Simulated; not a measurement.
# Ru2Si2Ho2, PBE: a self-consistent calculation at fixed positions

Program: an electronic-structure code (development build), plane waves with its own PAW datasets. The cell is a known structure type with other elements put in, at an estimated volume. It was generated, and needn't be a real material.

## Input

Lengths are in Å, energies in eV and positions fractional. Keys for the starting density, mixing and convergence are left out.

```yaml
crystal:
  lattice:
    - [4.131059, 0.0, 0.0]
    - [0.0, 4.131059, 0.0]
    - [0.0, 0.0, 6.519807]
  atoms:
    - { symbol: Ru, position: [0.75, 0.25, 0.0] }
    - { symbol: Ru, position: [0.25, 0.75, 0.0] }
    - { symbol: Si, position: [0.25, 0.25, 0.175] }
    - { symbol: Si, position: [0.75, 0.75, 0.825] }
    - { symbol: Ho, position: [0.25, 0.25, 0.679] }
    - { symbol: Ho, position: [0.75, 0.75, 0.321] }
kpoints:
  mp_grid: { grid: [4, 4, 3], shift: [0.0, 0.0, 0.5] }
magnetization:
  spin_polarized: false
scf:
  occupations: { method: fermi_dirac, width: 0.0916 }
  lower_state_search: "off"
hamiltonian:
  pseudopotentials: { kind: paw }
  xc: pbe
basis:
  ecutwfc: 420
```

## Result

- Free energy: -35667.1265 eV per cell, -5944.5211 eV per atom (its zero depends on the PAW datasets)
- Energy extrapolated to zero smearing: -35666.5014 eV per cell
- Valence electrons: 82
- k-points at the start of the run: 12
- Spin: not polarised

Electrons near each atom are the smooth valence density's integral over a sphere (radii in Å: Ru 1.40, Si 1.40, Ho 1.40). The spheres may overlap, only waves up to 11 Å⁻¹ are summed, and the values aren't ionic charges.

| Atom | Electrons |
|---|---|
| Ru 1 | 15.65 |
| Ru 2 | 15.65 |
| Si 3 | 4.02 |
| Si 4 | 4.02 |
| Ho 5 | 19.03 |
| Ho 6 | 19.03 |

Long-wave Fourier components of the smooth valence density, as the integral over the cell of the density times exp(-iG·r), in electrons:

| h k l | d, Å | Re | Im |
|---|---|---|---|
| 0 0 1 | 6.520 | 15.3 | 0.00 |
| 0 1 1 | 3.490 | 24.1 | 0.00 |
| 0 1 -1 | 3.490 | -24.1 | 0.00 |
| 1 0 1 | 3.490 | 24.1 | 0.00 |
| 1 0 -1 | 3.490 | -24.1 | 0.00 |
| 0 0 2 | 3.260 | 0.99 | 0.00 |
| 1 1 0 | 2.921 | -9.82 | 0.00 |
| 1 -1 0 | 2.921 | 9.82 | 0.00 |
| 1 1 1 | 2.666 | 27.3 | 0.00 |
| 1 1 -1 | 2.666 | 27.3 | 0.00 |
| 1 -1 1 | 2.666 | -27.3 | 0.00 |
| 1 -1 -1 | 2.666 | -27.3 | 0.00 |
| 0 1 2 | 2.559 | -19.7 | 0.00 |
| 0 1 -2 | 2.559 | 19.7 | 0.00 |

This state isn't known to be the ground state. Spin polarisation was switched off, and a magnetic state may lie much lower.
